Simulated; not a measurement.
# Yb2Cu2Si2, PBE: a self-consistent calculation at fixed positions

Program: an electronic-structure code (development build), plane waves with its own PAW datasets. The cell is strained, with displaced atoms. It was generated, and needn't be a real material.

## Input

Lengths are in Å, energies in eV and positions fractional. Keys for the starting density, mixing and convergence are left out.

```yaml
crystal:
  lattice:
    - [2.104454, 3.590009, 0.036826]
    - [-1.943619, 3.49715, 0.03076]
    - [0.0105, 0.067554, 7.018025]
  atoms:
    - { symbol: Yb, position: [0.957312, 0.963761, 0.00332] }
    - { symbol: Yb, position: [0.011796, 0.928595, 0.499181] }
    - { symbol: Cu, position: [0.288399, 0.346906, 0.218973] }
    - { symbol: Cu, position: [0.576656, 0.711152, 0.700742] }
    - { symbol: Si, position: [0.371732, 0.326257, 0.729907] }
    - { symbol: Si, position: [0.602352, 0.697178, 0.252398] }
kpoints:
  mp_grid: { grid: [5, 5, 3], shift: [0.0, 0.0, 0.0] }
magnetization:
  spin_polarized: false
scf:
  occupations: { method: fermi_dirac }
  lower_state_search: "off"
hamiltonian:
  pseudopotentials: { kind: paw }
  xc: pbe
basis:
  ecutwfc: 420
```

## Result

- Free energy: -42113.2216 eV per cell, -7018.8703 eV per atom (its zero depends on the PAW datasets)
- Energy extrapolated to zero smearing: -42113.0784 eV per cell
- Valence electrons: 94
- k-points at the start of the run: 38
- Spin: not polarised

Electrons near each atom are the smooth valence density's integral over a sphere (radii in Å: Yb 1.40, Cu 1.40, Si 1.40). The spheres may overlap, only waves up to 11 Å⁻¹ are summed, and the values aren't ionic charges.

| Atom | Electrons |
|---|---|
| Yb 1 | 22.21 |
| Yb 2 | 22.33 |
| Cu 3 | 18.96 |
| Cu 4 | 19.11 |
| Si 5 | 3.86 |
| Si 6 | 3.62 |

Long-wave Fourier components of the smooth valence density, as its integral over the cell times exp(-iG·r), in electrons:

| h k l | d, Å | Re | Im |
|---|---|---|---|
| 0 0 1 | 7.017 | -2.47 | -1.11 |
| 1 0 0 | 3.583 | 15.2 | -4.75 |
| 1 1 0 | 3.540 | 17.6 | 11.7 |
| 0 0 2 | 3.509 | 5.55 | -15.9 |
| 0 1 0 | 3.445 | 19.5 | 14.2 |
| 1 0 1 | 3.207 | -16.1 | -8.48 |
| 1 1 1 | 3.185 | 20.9 | 14.3 |
| 1 0 -1 | 3.176 | 21.9 | 10.4 |
| 1 1 -1 | 3.137 | -24.2 | 2.38 |
| 0 1 1 | 3.102 | -22.4 | -5.80 |
| 0 1 -1 | 3.084 | 23.9 | -14.4 |
| 1 0 2 | 2.522 | 40.7 | 17.4 |
| 1 1 2 | 2.516 | 34.1 | 18.3 |
| 1 0 -2 | 2.492 | 42.8 | 2.10 |

This state isn't known to be the ground state.
